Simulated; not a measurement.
# O6Cu2Ge2, PBE +U: a self-consistent calculation at fixed positions

Program: an electronic-structure code (development build), plane waves with its own PAW datasets. The cell matches entry 1520902 of the Crystallography Open Database, at 0.991 times its volume per atom.

## Input

Lengths are in Å, energies in eV and positions fractional. Keys for the starting density, mixing and convergence are left out.

```yaml
crystal:
  lattice:
    - [4.70793698, 0.0, 0.0]
    - [0.0, 7.86939198, 0.0]
    - [0.0, 0.0, 2.90483789]
  atoms:
    - { symbol: O, position: [0.2672, 0.0753, 0.5], spin: 0.0 }
    - { symbol: O, position: [0.7328, 0.9247, 0.5], spin: 0.0 }
    - { symbol: O, position: [0.2672, 0.4247, 0.5], spin: 0.0 }
    - { symbol: O, position: [0.7328, 0.5753, 0.5], spin: 0.0 }
    - { symbol: Cu, position: [0.5, 0.0, 0.0], spin: 1.0 }
    - { symbol: Cu, position: [0.5, 0.5, 0.0], spin: -1.0 }
    - { symbol: Ge, position: [0.0515, 0.25, 0.5], spin: 0.0 }
    - { symbol: Ge, position: [0.9485, 0.75, 0.5], spin: 0.0 }
    - { symbol: O, position: [0.8425, 0.25, 0.0], spin: 0.0 }
    - { symbol: O, position: [0.1575, 0.75, 0.0], spin: 0.0 }
kpoints:
  mp_grid: { grid: [4, 3, 6], shift: [0.0, 0.0, 0.0] }
magnetization:
  spin_polarized: true
scf:
  occupations: { method: fermi_dirac }
hamiltonian:
  pseudopotentials: { kind: paw }
  xc: pbe
  hubbard:
    projectors: all-electron-ortho-atomic
    sites: [{ species: Cu, l: d, u_eff: 1.34 }]
basis:
  ecutwfc: 420
```

## Result

- Free energy: -25240.3069 eV per cell, -2524.0307 eV per atom (its zero depends on the PAW datasets)
- Energy extrapolated to zero smearing: -25240.3020 eV per cell
- Valence electrons: 102
- k-points at the start of the run: 28
- Spin: collinear
- Total spin moment of the cell: about 0.0 μB

Electrons near each atom are the smooth valence density's integral over a sphere (radii in Å: O 0.95, Cu 1.40, Ge 1.40). The spheres may overlap, only waves up to 11 Å⁻¹ are summed, and the values aren't ionic charges. The spin moments are the program's own, from other spheres that don't overlap.

| Atom | Electrons | Spin moment, μB |
|---|---|---|
| O 1 | 5.83 | 0.12 |
| O 2 | 5.83 | 0.12 |
| O 3 | 5.83 | -0.12 |
| O 4 | 5.83 | -0.12 |
| Cu 5 | 19.23 | 0.65 |
| Cu 6 | 19.23 | -0.65 |
| Ge 7 | 15.33 | 0.00 |
| Ge 8 | 15.33 | 0.00 |
| O 9 | 5.84 | 0.00 |
| O 10 | 5.84 | 0.00 |

Long-wave Fourier components of the smooth valence density, as its integral over the cell times exp(-iG·r), in electrons:

| h k l | d, Å | Re | Im |
|---|---|---|---|
| 1 0 0 | 4.708 | -8.04 | 0.00 |
| 1 1 0 | 4.040 | -7.68 | 0.00 |
| 1 -1 0 | 4.040 | 7.68 | 0.00 |
| 0 2 0 | 3.935 | 12.2 | 0.00 |
| 1 2 0 | 3.019 | -52.9 | 0.00 |
| 1 -2 0 | 3.019 | -52.9 | 0.00 |
| 0 0 1 | 2.905 | 1.08 | 0.00 |
| 1 0 1 | 2.472 | -36.4 | 0.00 |
| 1 0 -1 | 2.472 | -36.4 | 0.00 |
| 1 1 1 | 2.358 | 18.4 | 0.00 |
| 1 1 -1 | 2.358 | 18.4 | 0.00 |
| 1 -1 1 | 2.358 | -18.4 | 0.00 |
| 1 -1 -1 | 2.358 | -18.4 | 0.00 |
| 2 0 0 | 2.354 | 21.4 | 0.00 |

This state isn't known to be the ground state.
